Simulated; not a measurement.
# Tl4Pd2Sr2, PBE +U: a self-consistent calculation at fixed positions

Program: an electronic-structure code (development build), plane waves with its own PAW datasets. The cell is strained, with displaced atoms. It was generated, and needn't be a real material.

## Input

Lengths are in Å, energies in eV and positions fractional. Keys for the starting density, mixing and convergence are left out.

```yaml
crystal:
  lattice:
    - [4.59426, -0.111597, 0.003638]
    - [2.433747, -5.599889, -0.013582]
    - [-0.006593, -0.022799, -7.875493]
  atoms:
    - { symbol: Tl, position: [0.049685, 0.708331, 0.459123] }
    - { symbol: Tl, position: [0.870053, 0.300423, 0.881263] }
    - { symbol: Tl, position: [0.874739, 0.334478, 0.564869] }
    - { symbol: Tl, position: [0.16602, 0.718362, 0.012825] }
    - { symbol: Pd, position: [0.285142, 0.420733, 0.704199] }
    - { symbol: Pd, position: [0.693804, 0.547951, 0.289927] }
    - { symbol: Sr, position: [0.36527, 0.131707, 0.245264] }
    - { symbol: Sr, position: [0.536664, 0.841502, 0.758901] }
kpoints:
  mp_grid: { grid: [4, 3, 3], shift: [0.5, 0.0, 0.5] }
magnetization:
  spin_polarized: false
scf:
  occupations: { method: cold, width: 0.0333 }
  lower_state_search: "off"
hamiltonian:
  pseudopotentials: { kind: paw }
  xc: pbe
  hubbard:
    projectors: all-electron-ortho-atomic
    sites: [{ species: Pd, l: d, u_eff: 1.2 }]
basis:
  ecutwfc: 420
```

## Result

- Free energy: -66809.8077 eV per cell, -8351.2260 eV per atom (its zero depends on the PAW datasets)
- Energy extrapolated to zero smearing: -66809.8081 eV per cell
- Valence electrons: 108
- k-points at the start of the run: 18
- Spin: not polarised

Electrons near each atom are the smooth valence density's integral over a sphere (radii in Å: Tl 1.40, Pd 1.40, Sr 1.40). The spheres may overlap, only waves up to 11 Å⁻¹ are summed, and the values aren't ionic charges.

| Atom | Electrons |
|---|---|
| Tl 1 | 11.50 |
| Tl 2 | 11.53 |
| Tl 3 | 11.79 |
| Tl 4 | 11.34 |
| Pd 5 | 17.64 |
| Pd 6 | 17.39 |
| Sr 7 | 8.02 |
| Sr 8 | 8.15 |

Eigenvalues of the Hubbard occupation matrices (for one spin):

- Pd 5 4d: 0.93 0.94 0.95 0.97 0.97
- Pd 6 4d: 0.93 0.95 0.96 0.97 0.97

Long-wave Fourier components of the smooth valence density, as its integral over the cell times exp(-iG·r), in electrons:

| h k l | d, Å | Re | Im |
|---|---|---|---|
| 0 0 1 | 7.875 | -10.0 | 8.50 |
| 0 1 0 | 5.539 | -33.2 | -0.64 |
| 0 1 1 | 4.543 | 23.4 | -0.41 |
| 0 1 -1 | 4.519 | -2.79 | 5.20 |
| 1 1 0 | 4.316 | 0.04 | -6.88 |
| 1 0 0 | 4.169 | 7.72 | -1.37 |
| 0 0 2 | 3.938 | -12.8 | 4.77 |
| 1 1 1 | 3.786 | -3.46 | -0.77 |
| 1 1 -1 | 3.784 | 18.3 | -1.51 |
| 1 0 -1 | 3.690 | -14.7 | -8.90 |
| 1 0 1 | 3.679 | 8.44 | -1.43 |
| 0 1 2 | 3.218 | 1.89 | 9.69 |
| 0 1 -2 | 3.201 | 13.1 | 9.51 |
| 1 2 0 | 2.949 | -16.5 | 5.08 |

This state isn't known to be the ground state.
